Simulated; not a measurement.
# Cu2F4, LDA: a self-consistent calculation at fixed positions

Program: an electronic-structure code (development build), plane waves with its own PAW datasets. The cell matches entry 1533167 of the Crystallography Open Database, at 1.032 times its volume per atom.

## Input

Lengths are in Å, energies in eV and positions fractional. Keys for the starting density, mixing and convergence are left out.

```yaml
crystal:
  lattice:
    - [3.34361744, 0.0, 0.0]
    - [0.0, 4.61679906, 0.0]
    - [-2.79943334, 0.0, 4.63884733]
  atoms:
    - { symbol: Cu, position: [0.0, 0.0, 0.0], spin: 1, spin_axis: [1.0, 0.0, 0.0] }
    - { symbol: Cu, position: [0.0, 0.5, 0.5], spin: 1, spin_axis: [-0.5, 0.86602, 0.0] }
    - { symbol: F, position: [0.2558, 0.2968, 0.2951] }
    - { symbol: F, position: [0.7442, 0.7968, 0.2049] }
    - { symbol: F, position: [0.7442, 0.7032, 0.7049] }
    - { symbol: F, position: [0.2558, 0.2032, 0.7951] }
kpoints:
  mp_grid: { grid: [6, 4, 4], shift: [0.0, 0.5, 0.0] }
magnetization:
  noncollinear: true
  spin_orbit: false
scf:
  occupations: { method: fermi_dirac }
hamiltonian:
  pseudopotentials: { kind: paw }
  xc: lda
basis:
  ecutwfc: 420
```

## Result

- Free energy: -16283.8342 eV per cell, -2713.9724 eV per atom (its zero depends on the PAW datasets)
- Energy extrapolated to zero smearing: -16283.7873 eV per cell
- Valence electrons: 66
- k-points at the start of the run: 28
- Spin: spinor wavefunctions
- Total spin moment of the cell: about (0.0, 0.0, 0.0) μB

Electrons near each atom are the smooth valence density's integral over a sphere (radii in Å: Cu 1.40, F 0.96). The spheres may overlap, only waves up to 11 Å⁻¹ are summed, and the values aren't ionic charges. The spin moments are the program's own, under a smooth weight round each atom that overlaps its neighbours', so an atom can show some of a neighbour's spin and they needn't add up to the total.

| Atom | Electrons | Spin moment (x, y, z), μB |
|---|---|---|
| Cu 1 | 18.75 | 0.42, -0.24, 0.00 |
| Cu 2 | 18.75 | -0.42, 0.24, 0.00 |
| F 3 | 6.66 | 0.00, 0.00, 0.00 |
| F 4 | 6.66 | 0.00, 0.00, 0.00 |
| F 5 | 6.66 | 0.00, 0.00, 0.00 |
| F 6 | 6.66 | 0.00, 0.00, 0.00 |

Long-wave Fourier components of the smooth valence density, as its integral over the cell times exp(-iG·r), in electrons:

| h k l | d, Å | Re | Im |
|---|---|---|---|
| 0 1 1 | 3.272 | 31.6 | 0.00 |
| 0 1 -1 | 3.272 | 31.6 | 0.00 |
| 1 0 0 | 2.863 | 27.4 | 0.00 |
| 1 1 -1 | 2.696 | 21.7 | 0.00 |
| 1 -1 -1 | 2.696 | 21.7 | 0.00 |
| 1 0 -2 | 2.563 | 16.8 | 0.00 |
| 1 1 0 | 2.433 | -18.1 | 0.00 |
| 1 -1 0 | 2.433 | 18.1 | 0.00 |
| 0 0 2 | 2.319 | 9.91 | 0.00 |
| 0 2 0 | 2.308 | 10.1 | 0.00 |
| 1 1 -2 | 2.241 | 14.6 | 0.00 |
| 1 -1 -2 | 2.241 | -14.6 | 0.00 |
| 0 1 2 | 2.073 | 8.49 | 0.00 |
| 0 1 -2 | 2.073 | -8.49 | 0.00 |

This state isn't known to be the ground state.
